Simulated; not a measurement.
# Bi2Au4, a composed functional: a self-consistent calculation at fixed positions

Program: an electronic-structure code (development build), plane waves with its own PAW datasets. The cell is a known structure type with other elements put in, then strained and with its atoms displaced. It was generated, and needn't be a real material.

## Input

Lengths are in Å, energies in eV and positions fractional. Keys for the starting density, mixing and convergence are left out.

```yaml
crystal:
  lattice:
    - [2.233732, 3.961153, -0.023269]
    - [-2.189902, 3.935848, -0.032957]
    - [0.018322, -0.061396, 8.304498]
  atoms:
    - { symbol: Bi, position: [0.388635, 0.26919, 0.747035] }
    - { symbol: Bi, position: [0.693439, 0.67281, 0.264228] }
    - { symbol: Au, position: [0.990233, 0.994291, 0.010708] }
    - { symbol: Au, position: [0.993086, 0.942302, 0.48432] }
    - { symbol: Au, position: [0.291595, 0.363849, 0.251585] }
    - { symbol: Au, position: [0.618131, 0.656204, 0.732601] }
kpoints:
  mp_grid: { grid: [5, 5, 2], shift: [0.5, 0.5, 0.5] }
magnetization:
  spin_polarized: false
scf:
  occupations: { method: fermi_dirac }
  lower_state_search: "off"
hamiltonian:
  pseudopotentials: { kind: paw }
  xc: { exchange: { rpw86: 0.11, b88: 0.89 }, correlation: pbesol }
basis:
  ecutwfc: 420
```

## Result

- Free energy: -77762.4028 eV per cell, -12960.4005 eV per atom (its zero depends on the PAW datasets)
- Energy extrapolated to zero smearing: -77762.3545 eV per cell
- Valence electrons: 106
- k-points at the start of the run: 25
- Spin: not polarised

Electrons near each atom are the smooth valence density's integral over a sphere (radii in Å: Bi 1.40, Au 1.40). The spheres may overlap, only waves up to 11 Å⁻¹ are summed, and the values aren't ionic charges.

| Atom | Electrons |
|---|---|
| Bi 1 | 13.06 |
| Bi 2 | 13.08 |
| Au 3 | 17.66 |
| Au 4 | 17.72 |
| Au 5 | 18.12 |
| Au 6 | 18.12 |

Long-wave Fourier components of the smooth valence density, as its integral over the cell times exp(-iG·r), in electrons:

| h k l | d, Å | Re | Im |
|---|---|---|---|
| 0 0 1 | 8.304 | -3.51 | -2.98 |
| 0 0 2 | 4.152 | -20.5 | -0.50 |
| 1 1 0 | 3.948 | 4.98 | 5.65 |
| 1 0 0 | 3.878 | 3.17 | 0.28 |
| 0 1 0 | 3.841 | 4.41 | 5.51 |
| 1 1 -1 | 3.586 | -8.22 | -6.65 |
| 1 1 1 | 3.546 | 12.2 | 2.26 |
| 1 0 -1 | 3.518 | 8.74 | 11.1 |
| 1 0 1 | 3.509 | -5.63 | -13.6 |
| 0 1 -1 | 3.501 | 5.55 | -8.24 |
| 0 1 1 | 3.471 | -1.21 | -3.44 |
| 1 1 -2 | 2.882 | 40.5 | 6.27 |
| 1 1 2 | 2.841 | 35.8 | 6.26 |
| 1 0 -2 | 2.838 | 40.5 | 0.42 |

This state isn't known to be the ground state.
